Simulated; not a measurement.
# Ru3LuB2, PBE: a self-consistent calculation at fixed positions

Program: an electronic-structure code (development build), plane waves with its own PAW datasets. The cell is strained, with displaced atoms. It was generated, and needn't be a real material.

## Input

Lengths are in Å, energies in eV and positions fractional. Keys for the starting density, mixing and convergence are left out.

```yaml
crystal:
  lattice:
    - [2.621664, 4.603286, 0.08224]
    - [-2.675186, 4.634188, 0.072537]
    - [0.00538, 0.049552, 2.902958]
  atoms:
    - { symbol: Ru, position: [0.476562, 0.502023, 0.434886] }
    - { symbol: Ru, position: [0.479196, 0.951028, 0.586991] }
    - { symbol: Ru, position: [0.972327, 0.507483, 0.563386] }
    - { symbol: Lu, position: [0.00235, 0.98489, 0.04495] }
    - { symbol: B, position: [0.359391, 0.318649, 0.937636] }
    - { symbol: B, position: [0.686704, 0.658457, 0.994] }
kpoints:
  mp_grid: { grid: [4, 4, 6], shift: [0.0, 0.0, 0.5] }
magnetization:
  spin_polarized: false
scf:
  occupations: { method: fermi_dirac }
  lower_state_search: "off"
hamiltonian:
  pseudopotentials: { kind: paw }
  xc: pbe
basis:
  ecutwfc: 420
```

## Result

- Free energy: -32680.0482 eV per cell, -5446.6747 eV per atom (its zero depends on the PAW datasets)
- Energy extrapolated to zero smearing: -32679.9846 eV per cell
- Valence electrons: 79
- k-points at the start of the run: 48
- Spin: not polarised

Electrons near each atom are the smooth valence density's integral over a sphere (radii in Å: Ru 1.40, Lu 1.40, B 1.15). The spheres may overlap, only waves up to 11 Å⁻¹ are summed, and the values aren't ionic charges.

| Atom | Electrons |
|---|---|
| Ru 1 | 15.92 |
| Ru 2 | 16.05 |
| Ru 3 | 16.02 |
| Lu 4 | 23.16 |
| B 5 | 3.43 |
| B 6 | 4.25 |

Long-wave Fourier components of the smooth valence density, as its integral over the cell times exp(-iG·r), in electrons:

| h k l | d, Å | Re | Im |
|---|---|---|---|
| 0 1 0 | 4.618 | 5.30 | 6.50 |
| 1 1 0 | 4.617 | 7.04 | -3.52 |
| 1 0 0 | 4.571 | 5.94 | -1.30 |
| 0 0 1 | 2.902 | -6.46 | 0.74 |
| 1 2 0 | 2.675 | 11.7 | -3.55 |
| 1 -1 0 | 2.648 | 9.57 | -1.29 |
| 2 1 0 | 2.648 | 8.82 | 0.08 |
| 1 1 1 | 2.495 | 22.4 | -10.5 |
| 1 0 1 | 2.473 | 19.9 | -1.73 |
| 0 1 1 | 2.472 | 20.9 | -1.48 |
| 0 1 -1 | 2.442 | 22.0 | -0.63 |
| 1 0 -1 | 2.428 | 20.2 | 3.12 |
| 1 1 -1 | 2.420 | 16.7 | 17.8 |
| 0 2 0 | 2.309 | 33.3 | 5.88 |

This state isn't known to be the ground state.
